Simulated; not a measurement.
# F10Li4Cl2, a composed functional: a self-consistent calculation at fixed positions

Program: an electronic-structure code (development build), plane waves with its own PAW datasets. The cell is a known structure type with other elements put in, then strained and with its atoms displaced. It was generated, and needn't be a real material.

## Input

Lengths are in Å, energies in eV and positions fractional. Keys for the starting density, mixing and convergence are left out.

```yaml
crystal:
  lattice:
    - [0.027355, 5.132401, -0.188756]
    - [5.397008, -2.538514, 0.057575]
    - [3.073229, 0.277137, -7.267838]
  atoms:
    - { symbol: F, position: [0.168265, 0.989777, 0.725349] }
    - { symbol: F, position: [0.74329, 0.930652, 0.281072] }
    - { symbol: F, position: [0.069234, 0.375059, 0.852756] }
    - { symbol: F, position: [0.677518, 0.631833, 0.655212] }
    - { symbol: F, position: [0.951366, 0.603226, 0.157834] }
    - { symbol: F, position: [0.336047, 0.353536, 0.336058] }
    - { symbol: Li, position: [0.635845, 0.306832, 0.749015] }
    - { symbol: Li, position: [0.409714, 0.756518, 0.757634] }
    - { symbol: Li, position: [0.287672, 0.692155, 0.245194] }
    - { symbol: Li, position: [0.633155, 0.28141, 0.254506] }
    - { symbol: Cl, position: [0.980358, 0.980871, 0.054521] }
    - { symbol: Cl, position: [0.97001, 0.996448, 0.507161] }
    - { symbol: F, position: [0.36671, 0.157908, 0.052851] }
    - { symbol: F, position: [0.270986, 0.80765, 0.45449] }
    - { symbol: F, position: [0.544343, 0.832345, 0.953898] }
    - { symbol: F, position: [0.746545, 0.207659, 0.533788] }
kpoints:
  mp_grid: { grid: [4, 4, 3], shift: [0.5, 0.0, 0.5] }
magnetization:
  spin_polarized: false
scf:
  occupations: { method: gaussian, width: 0.2087 }
  lower_state_search: "off"
hamiltonian:
  pseudopotentials: { kind: paw }
  xc: { exchange: r2scan, correlation: pbesol }
basis:
  ecutwfc: 500
```

## Result

- Free energy: -11100.5153 eV per cell, -693.7822 eV per atom (its zero depends on the PAW datasets)
- Energy extrapolated to zero smearing: -11100.3980 eV per cell
- Valence electrons: 96
- k-points at the start of the run: 24
- Spin: not polarised

Electrons near each atom are the smooth valence density's integral over a sphere (radii in Å: F 0.96, Li 1.40, Cl 1.28). The spheres may overlap, only waves up to 11 Å⁻¹ are summed, and the values aren't ionic charges.

| Atom | Electrons |
|---|---|
| F 1 | 6.61 |
| F 2 | 6.64 |
| F 3 | 6.61 |
| F 4 | 6.68 |
| F 5 | 6.70 |
| F 6 | 6.65 |
| Li 7 | 3.17 |
| Li 8 | 3.16 |
| Li 9 | 3.27 |
| Li 10 | 3.44 |
| Cl 11 | 6.01 |
| Cl 12 | 5.88 |
| F 13 | 6.65 |
| F 14 | 6.62 |
| F 15 | 6.66 |
| F 16 | 6.64 |

Long-wave Fourier components of the smooth valence density, as its integral over the cell times exp(-iG·r), in electrons:

| h k l | d, Å | Re | Im |
|---|---|---|---|
| 0 0 1 | 7.232 | -2.37 | -2.81 |
| 0 1 1 | 5.158 | -0.57 | -0.14 |
| 0 1 0 | 4.968 | 13.1 | 3.03 |
| 1 -1 0 | 4.588 | 3.43 | 0.27 |
| 1 0 0 | 4.518 | 1.57 | -1.28 |
| 1 0 1 | 4.337 | 0.55 | -4.03 |
| 1 -1 -1 | 4.099 | 1.62 | 0.50 |
| 0 1 2 | 3.703 | 16.4 | -3.50 |
| 1 -1 1 | 3.683 | 0.29 | 1.16 |
| 0 0 2 | 3.616 | -0.97 | -1.64 |
| 0 1 -1 | 3.499 | -1.37 | 0.19 |
| 1 0 -1 | 3.470 | 0.45 | -5.00 |
| 1 0 2 | 3.235 | 9.91 | -5.60 |
| 1 -1 -2 | 3.018 | 13.0 | 5.77 |

This state isn't known to be the ground state.
